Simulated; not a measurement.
# Cu4Si2Mg2S8, PBE: a self-consistent calculation at fixed positions

Program: an electronic-structure code (development build), plane waves with its own PAW datasets. The cell matches entry 1562593 of the Crystallography Open Database, at 0.999 times its volume per atom.

## Input

Lengths are in Å, energies in eV and positions fractional. Keys for the starting density, mixing and convergence are left out.

```yaml
crystal:
  lattice:
    - [7.55996996, 0.0, 0.0]
    - [0.0, 6.44541667, 0.0]
    - [0.0, 0.0, 6.17652445]
  atoms:
    - { symbol: Cu, position: [0.25258, 0.17753, 0.4935] }
    - { symbol: Cu, position: [0.24742, 0.82247, 0.9935] }
    - { symbol: Cu, position: [0.74742, 0.17753, 0.4935] }
    - { symbol: Cu, position: [0.75258, 0.82247, 0.9935] }
    - { symbol: Si, position: [0.0, 0.3227, 0.0001] }
    - { symbol: Si, position: [0.5, 0.6773, 0.5001] }
    - { symbol: Mg, position: [0.0, 0.6544, 0.5008] }
    - { symbol: Mg, position: [0.5, 0.3456, 0.0008] }
    - { symbol: S, position: [0.2286, 0.1643, 0.121] }
    - { symbol: S, position: [0.2714, 0.8357, 0.621] }
    - { symbol: S, position: [0.7714, 0.1643, 0.121] }
    - { symbol: S, position: [0.7286, 0.8357, 0.621] }
    - { symbol: S, position: [0.0, 0.3083, 0.6574] }
    - { symbol: S, position: [0.5, 0.6917, 0.1574] }
    - { symbol: S, position: [0.0, 0.6368, 0.1078] }
    - { symbol: S, position: [0.5, 0.3632, 0.6078] }
kpoints:
  mp_grid: { grid: [3, 3, 3], shift: [0.5, 0.0, 0.5] }
magnetization:
  spin_polarized: true
scf:
  occupations: { method: cold, width: 0.0439 }
hamiltonian:
  pseudopotentials: { kind: paw }
  xc: pbe
basis:
  ecutwfc: 420
```

## Result

- Free energy: -38847.7809 eV per cell, -2427.9863 eV per atom (its zero depends on the PAW datasets)
- Energy extrapolated to zero smearing: -38847.7809 eV per cell
- Valence electrons: 152
- k-points at the start of the run: 8
- Spin: collinear, with every site's spin moment under 0.01 μB

Electrons near each atom are the smooth valence density's integral over a sphere (radii in Å: Cu 1.40, Si 1.40, Mg 1.40, S 1.32). The spheres may overlap, only waves up to 11 Å⁻¹ are summed, and the values aren't ionic charges.

| Atom | Electrons |
|---|---|
| Cu 1 | 18.70 |
| Cu 2 | 18.70 |
| Cu 3 | 18.70 |
| Cu 4 | 18.70 |
| Si 5 | 4.12 |
| Si 6 | 4.12 |
| Mg 7 | 9.11 |
| Mg 8 | 9.11 |
| S 9 | 5.55 |
| S 10 | 5.55 |
| S 11 | 5.55 |
| S 12 | 5.55 |
| S 13 | 5.59 |
| S 14 | 5.59 |
| S 15 | 5.56 |
| S 16 | 5.56 |

Long-wave Fourier components of the smooth valence density, as its integral over the cell times exp(-iG·r), in electrons:

| h k l | d, Å | Re | Im |
|---|---|---|---|
| 0 1 0 | 6.445 | 18.7 | 0.00 |
| 1 1 0 | 4.905 | 0.00 | 6.97 |
| 1 -1 0 | 4.905 | 0.00 | -6.97 |
| 1 0 1 | 4.783 | -7.27 | 0.34 |
| 1 0 -1 | 4.783 | -7.27 | -0.34 |
| 0 1 1 | 4.460 | -1.86 | 41.3 |
| 0 1 -1 | 4.460 | 1.86 | 41.3 |
| 1 1 1 | 3.841 | 6.23 | 0.04 |
| 1 1 -1 | 3.841 | 6.23 | -0.04 |
| 1 -1 1 | 3.841 | 6.23 | 0.04 |
| 1 -1 -1 | 3.841 | 6.23 | -0.04 |
| 2 0 0 | 3.780 | -44.5 | 0.00 |
| 2 1 0 | 3.261 | -48.0 | 0.00 |
| 2 -1 0 | 3.261 | -48.0 | 0.00 |

This state isn't known to be the ground state.
